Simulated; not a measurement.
# Pd3Dy, HSE06: a self-consistent calculation at fixed positions

Program: an electronic-structure code (development build), plane waves with its own PAW datasets. The cell is a known structure type with other elements put in, at an estimated volume. It was generated, and needn't be a real material.

## Input

Lengths are in Å, energies in eV and positions fractional. Keys for the starting density, mixing and convergence are left out.

```yaml
crystal:
  lattice:
    - [4.016145, 0.0, 0.0]
    - [0.0, 4.016145, 0.0]
    - [0.0, 0.0, 4.016145]
  atoms:
    - { symbol: Pd, position: [0.0, 0.5, 0.5], spin: 1.0 }
    - { symbol: Pd, position: [0.5, 0.0, 0.5], spin: 1.0 }
    - { symbol: Pd, position: [0.5, 0.5, 0.0], spin: 1.0 }
    - { symbol: Dy, position: [0.0, 0.0, 0.0], spin: 5.0 }
kpoints:
  mp_grid: { grid: [3, 3, 3], shift: [0, 0, 0] }
magnetization:
  spin_polarized: true
scf:
  occupations: { method: fermi_dirac, width: 0.047 }
hamiltonian:
  pseudopotentials: { kind: paw }
  xc: hse06
basis:
  ecutwfc: 420
```

## Result

The hybrid ran on the mesh above. Its free energy and density were then corrected to a 5×5×5 mesh, by adding the change that a PBE run showed between the two meshes.

- Free energy: -31536.0428 eV per cell, -7884.0107 eV per atom (its zero depends on the PAW datasets)
- Valence electrons: 74
- Spin: collinear
- Total spin moment of the cell: about 5.3 μB

Electrons near each atom are the smooth valence density's integral over a sphere (radii in Å: Pd 1.40, Dy 1.40). The spheres may overlap, only waves up to 11 Å⁻¹ are summed, and the values aren't ionic charges. The spin moments are the program's own, from other spheres that don't overlap.

| Atom | Electrons | Spin moment, μB |
|---|---|---|
| Pd 1 | 17.50 | 0.04 |
| Pd 2 | 17.50 | 0.04 |
| Pd 3 | 17.50 | 0.04 |
| Dy 4 | 17.93 | 5.04 |

Long-wave Fourier components of the smooth valence density, as its integral over the cell times exp(-iG·r), in electrons:

| h k l | d, Å | Re | Im |
|---|---|---|---|
| 0 0 1 | 4.016 | 0.82 | 0.00 |
| 0 1 0 | 4.016 | 0.83 | 0.00 |
| 1 0 0 | 4.016 | 0.82 | 0.00 |
| 0 1 1 | 2.840 | 0.81 | 0.00 |
| 0 1 -1 | 2.840 | 0.81 | 0.00 |
| 1 0 1 | 2.840 | 0.80 | 0.00 |
| 1 0 -1 | 2.840 | 0.81 | 0.00 |
| 1 1 0 | 2.840 | 0.81 | 0.00 |
| 1 -1 0 | 2.840 | 0.81 | 0.00 |
| 1 1 1 | 2.319 | 37.2 | 0.00 |
| 1 1 -1 | 2.319 | 37.2 | 0.00 |
| 1 -1 1 | 2.319 | 37.2 | 0.00 |
| 1 -1 -1 | 2.319 | 37.2 | 0.00 |
| 0 0 2 | 2.008 | 30.9 | 0.00 |

This state isn't known to be the ground state. A hybrid can settle in a wrong state on a partly filled d or f shell, so these values are doubtful.
